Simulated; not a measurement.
# Hf4, PBE: a self-consistent calculation at fixed positions

Program: an electronic-structure code (development build), plane waves with its own PAW datasets. The cell is strained, with displaced atoms. It was generated, and needn't be a real material.

## Input

Lengths are in Å, energies in eV and positions fractional. Keys for the starting density, mixing and convergence are left out.

```yaml
crystal:
  lattice:
    - [4.694797, 2.652367, -0.018698]
    - [-1.658677, 2.814738, 0.016463]
    - [1.490244, 2.74757, 5.322963]
  atoms:
    - { symbol: Hf, position: [0.025499, 0.289909, 0.256175] }
    - { symbol: Hf, position: [0.529436, 0.791286, 0.272478] }
    - { symbol: Hf, position: [0.456843, 0.147905, 0.773958] }
    - { symbol: Hf, position: [0.916171, 0.61535, 0.758967] }
kpoints:
  mp_grid: { grid: [4, 6, 4], shift: [0.0, 0.5, 0.0] }
magnetization:
  spin_polarized: false
scf:
  occupations: { method: fermi_dirac }
  lower_state_search: "off"
hamiltonian:
  pseudopotentials: { kind: paw }
  xc: pbe
basis:
  ecutwfc: 420
```

## Result

- Free energy: -62885.0314 eV per cell, -15721.2578 eV per atom (its zero depends on the PAW datasets)
- Energy extrapolated to zero smearing: -62884.9559 eV per cell
- Valence electrons: 104
- k-points at the start of the run: 48
- Spin: not polarised

Electrons near each atom are the smooth valence density's integral over a sphere (radii in Å: Hf 1.40). The spheres may overlap, only waves up to 11 Å⁻¹ are summed, and the values aren't ionic charges.

| Atom | Electrons |
|---|---|
| Hf 1 | 23.94 |
| Hf 2 | 23.93 |
| Hf 3 | 23.99 |
| Hf 4 | 23.96 |

Long-wave Fourier components of the smooth valence density, as its integral over the cell times exp(-iG·r), in electrons:

| h k l | d, Å | Re | Im |
|---|---|---|---|
| 0 0 1 | 5.324 | 0.60 | -0.04 |
| 1 0 0 | 4.823 | -2.08 | 5.71 |
| 1 0 1 | 4.797 | -4.62 | -2.94 |
| 0 1 1 | 3.131 | 2.52 | -6.08 |
| 0 1 0 | 3.114 | -2.49 | -2.53 |
| 1 0 -1 | 2.973 | 3.78 | 1.26 |
| 1 0 2 | 2.956 | 0.10 | -11.1 |
| 1 -1 0 | 2.817 | -14.1 | 1.85 |
| 1 1 1 | 2.771 | -44.5 | -11.0 |
| 2 0 1 | 2.696 | -33.2 | -5.49 |
| 0 0 2 | 2.662 | -62.1 | 12.2 |
| 1 -1 -1 | 2.502 | -59.1 | 2.03 |
| 1 -1 1 | 2.477 | 56.9 | -13.2 |
| 1 1 2 | 2.463 | 39.6 | 7.54 |

This state isn't known to be the ground state.
